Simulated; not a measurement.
# HoSn3, r2SCAN: a self-consistent calculation at fixed positions

Program: an electronic-structure code (development build), plane waves with its own PAW datasets. The cell is a known structure type with other elements put in, then strained and with its atoms displaced. It was generated, and needn't be a real material.

## Input

Lengths are in Å, energies in eV and positions fractional. Keys for the starting density, mixing and convergence are left out.

```yaml
crystal:
  lattice:
    - [4.679001, 0.014067, 0.031295]
    - [0.014067, 4.701988, -0.012327]
    - [0.031295, -0.012327, 4.703456]
  atoms:
    - { symbol: Ho, position: [0.006848, 0.008661, 0.984942] }
    - { symbol: Sn, position: [0.062901, 0.439568, 0.479729] }
    - { symbol: Sn, position: [0.504473, 0.954805, 0.375765] }
    - { symbol: Sn, position: [0.443883, 0.544532, 0.987411] }
kpoints:
  mp_grid: { grid: [4, 4, 4], shift: [0.0, 0.0, 0.5] }
magnetization:
  spin_polarized: false
scf:
  occupations: { method: fermi_dirac }
  lower_state_search: standard
hamiltonian:
  pseudopotentials: { kind: paw }
  xc: r2scan
basis:
  ecutwfc: 500
```

## Result

- Free energy: -29444.5848 eV per cell, -7361.1462 eV per atom (its zero depends on the PAW datasets)
- Energy extrapolated to zero smearing: -29444.4013 eV per cell
- Valence electrons: 63
- k-points at the start of the run: 32
- Spin: not polarised

Electrons near each atom are the smooth valence density's integral over a sphere (radii in Å: Ho 1.40, Sn 1.40). The spheres may overlap, only waves up to 11 Å⁻¹ are summed, and the values aren't ionic charges.

| Atom | Electrons |
|---|---|
| Ho 1 | 19.00 |
| Sn 2 | 12.27 |
| Sn 3 | 12.36 |
| Sn 4 | 12.38 |

Long-wave Fourier components of the smooth valence density, as its integral over the cell times exp(-iG·r), in electrons:

| h k l | d, Å | Re | Im |
|---|---|---|---|
| 0 0 1 | 4.703 | 9.29 | -6.62 |
| 0 1 0 | 4.702 | 6.89 | 1.08 |
| 1 0 0 | 4.679 | 5.95 | -8.36 |
| 1 0 1 | 3.339 | 4.29 | 5.36 |
| 0 1 -1 | 3.334 | 6.73 | 7.50 |
| 1 1 0 | 3.327 | 5.78 | -2.91 |
| 0 1 1 | 3.316 | 9.13 | -1.18 |
| 1 -1 0 | 3.307 | 6.77 | 14.2 |
| 1 0 -1 | 3.295 | 4.16 | -6.33 |
| 1 1 1 | 2.723 | 31.2 | 8.32 |
| 1 -1 1 | 2.722 | 30.8 | 5.04 |
| 1 1 -1 | 2.708 | 33.5 | -7.21 |
| 1 -1 -1 | 2.688 | 26.6 | -9.47 |
| 0 0 2 | 2.352 | 23.5 | 11.0 |

This state isn't known to be the ground state.
